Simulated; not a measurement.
# SnSrHf2S4, PBE: a self-consistent calculation at fixed positions

Program: an electronic-structure code (development build), plane waves with its own PAW datasets. The cell is a known structure type with other elements put in, then strained and with its atoms displaced. It was generated, and needn't be a real material.

## Input

Lengths are in Å, energies in eV and positions fractional. Keys for the starting density, mixing and convergence are left out.

```yaml
crystal:
  lattice:
    - [-3.279526, 3.153293, 3.868312]
    - [3.357285, -3.212672, 3.983644]
    - [3.438025, 3.371171, -3.918248]
  atoms:
    - { symbol: Sn, position: [0.98126, 0.971568, 0.986438] }
    - { symbol: Sr, position: [0.500755, 0.52329, 0.00917] }
    - { symbol: Hf, position: [0.254754, 0.733406, 0.499541] }
    - { symbol: Hf, position: [0.713855, 0.265533, 0.465475] }
    - { symbol: S, position: [0.044113, 0.042153, 0.413484] }
    - { symbol: S, position: [0.980541, 0.41145, 0.015537] }
    - { symbol: S, position: [0.634624, 0.624266, 0.617794] }
    - { symbol: S, position: [0.422549, 0.962896, 0.03709] }
kpoints:
  mp_grid: { grid: [4, 4, 4], shift: [0.5, 0.5, 0.5] }
magnetization:
  spin_polarized: false
scf:
  occupations: { method: fermi_dirac }
  lower_state_search: "off"
hamiltonian:
  pseudopotentials: { kind: paw }
  xc: pbe
basis:
  ecutwfc: 420
```

## Result

- Free energy: -44622.8480 eV per cell, -5577.8560 eV per atom (its zero depends on the PAW datasets)
- Energy extrapolated to zero smearing: -44622.7602 eV per cell
- Valence electrons: 100
- k-points at the start of the run: 32
- Spin: not polarised

Electrons near each atom are the smooth valence density's integral over a sphere (radii in Å: Sn 1.40, Sr 1.40, Hf 1.40, S 1.32). The spheres may overlap, only waves up to 11 Å⁻¹ are summed, and the values aren't ionic charges.

| Atom | Electrons |
|---|---|
| Sn 1 | 12.60 |
| Sr 2 | 8.10 |
| Hf 3 | 24.11 |
| Hf 4 | 24.39 |
| S 5 | 5.52 |
| S 6 | 5.48 |
| S 7 | 5.95 |
| S 8 | 5.74 |

Long-wave Fourier components of the smooth valence density, as its integral over the cell times exp(-iG·r), in electrons:

| h k l | d, Å | Re | Im |
|---|---|---|---|
| 0 1 0 | 5.187 | 1.06 | 3.68 |
| 1 0 -1 | 5.085 | 7.31 | 0.77 |
| 0 1 -1 | 5.055 | 14.8 | 3.09 |
| 1 0 0 | 4.976 | 0.12 | 1.38 |
| 0 0 1 | 4.818 | -23.5 | -5.05 |
| 1 -1 0 | 4.593 | -23.7 | -3.25 |
| 1 1 -1 | 3.925 | -33.3 | 2.29 |
| 1 -1 -1 | 3.394 | 40.2 | -1.61 |
| 1 -1 1 | 3.259 | 37.2 | 9.95 |
| 1 1 0 | 3.047 | 45.4 | -2.37 |
| 1 1 -2 | 3.039 | 46.8 | -11.1 |
| 0 2 -1 | 3.021 | 45.3 | 6.19 |
| 2 0 -1 | 2.948 | 46.9 | 12.0 |
| 0 1 1 | 2.871 | 1.14 | -1.43 |

This state isn't known to be the ground state.
